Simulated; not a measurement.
# O8Pb2Ba4, PBE: a self-consistent calculation at fixed positions

Program: an electronic-structure code (development build), plane waves with its own PAW datasets. The cell is a slab in vacuum. It was generated, and needn't be a real material.

## Input

Lengths are in Å, energies in eV and positions fractional. Keys for the starting density, mixing and convergence are left out.

```yaml
crystal:
  lattice:
    - [7.478257, 0.0, 0.0]
    - [1.310571, 4.205187, 0.0]
    - [0.0, 0.0, 24.61744866]
  atoms:
    - { symbol: O, position: [0.050979, 0.470001, 0.37185799] }
    - { symbol: O, position: [0.230474, 0.395218, 0.54261989] }
    - { symbol: O, position: [0.139861, 0.925071, 0.45688893] }
    - { symbol: O, position: [0.33567, 0.829201, 0.63198701] }
    - { symbol: Pb, position: [0.043022, 0.982323, 0.37855836] }
    - { symbol: Pb, position: [0.253672, 0.873734, 0.54207487] }
    - { symbol: Ba, position: [0.405076, 0.28515, 0.43318078] }
    - { symbol: Ba, position: [0.596445, 0.204769, 0.60818862] }
    - { symbol: Ba, position: [0.879331, 0.557167, 0.48133786] }
    - { symbol: Ba, position: [0.07373, 0.452862, 0.65471645] }
    - { symbol: O, position: [0.747087, 0.113527, 0.40055577] }
    - { symbol: O, position: [0.945833, 0.023645, 0.57264421] }
    - { symbol: O, position: [0.344099, 0.821374, 0.34528355] }
    - { symbol: O, position: [0.543067, 0.712326, 0.51681096] }
kpoints:
  mp_grid: { grid: [3, 4, 1], shift: [0.0, 0.5, 0.0] }
magnetization:
  spin_polarized: false
scf:
  occupations: { method: fermi_dirac }
  lower_state_search: "off"
hamiltonian:
  pseudopotentials: { kind: paw }
  xc: pbe
efield:
  axis: 3
  dipole_correction: true
basis:
  ecutwfc: 420
```

## Result

- Free energy: -52151.3925 eV per cell, -3725.0995 eV per atom (its zero depends on the PAW datasets)
- Energy extrapolated to zero smearing: -52151.2735 eV per cell
- Valence electrons: 116
- k-points at the start of the run: 6
- Spin: not polarised

Electrons near each atom are the smooth valence density's integral over a sphere (radii in Å: O 0.95, Pb 1.40, Ba 1.40). The spheres may overlap, only waves up to 11 Å⁻¹ are summed, and the values aren't ionic charges.

| Atom | Electrons |
|---|---|
| O 1 | 5.53 |
| O 2 | 5.61 |
| O 3 | 5.67 |
| O 4 | 5.51 |
| Pb 5 | 12.12 |
| Pb 6 | 12.10 |
| Ba 7 | 7.34 |
| Ba 8 | 7.33 |
| Ba 9 | 7.36 |
| Ba 10 | 7.30 |
| O 11 | 5.49 |
| O 12 | 5.51 |
| O 13 | 5.32 |
| O 14 | 5.56 |

Long-wave Fourier components of the smooth valence density, as its integral over the cell times exp(-iG·r), in electrons:

| h k l | d, Å | Re | Im |
|---|---|---|---|
| 0 0 1 | 24.617 | -94.4 | -2.08 |
| 0 0 2 | 12.309 | 44.4 | 3.31 |
| 0 0 3 | 8.206 | 2.53 | -1.48 |
| 1 0 0 | 7.140 | 14.5 | -26.0 |
| 1 0 1 | 6.857 | -9.28 | 13.5 |
| 1 0 -1 | 6.857 | -11.2 | 27.1 |
| 1 0 2 | 6.176 | -2.17 | 3.57 |
| 1 0 -2 | 6.176 | 3.70 | -19.4 |
| 0 0 4 | 6.154 | -23.1 | -4.44 |
| 1 0 3 | 5.386 | 13.0 | -12.9 |
| 1 0 -3 | 5.386 | 1.48 | 9.56 |
| 0 0 5 | 4.923 | 16.4 | 11.9 |
| 1 0 4 | 4.662 | -17.5 | 6.84 |
| 1 0 -4 | 4.662 | -1.01 | -2.28 |

This state isn't known to be the ground state.
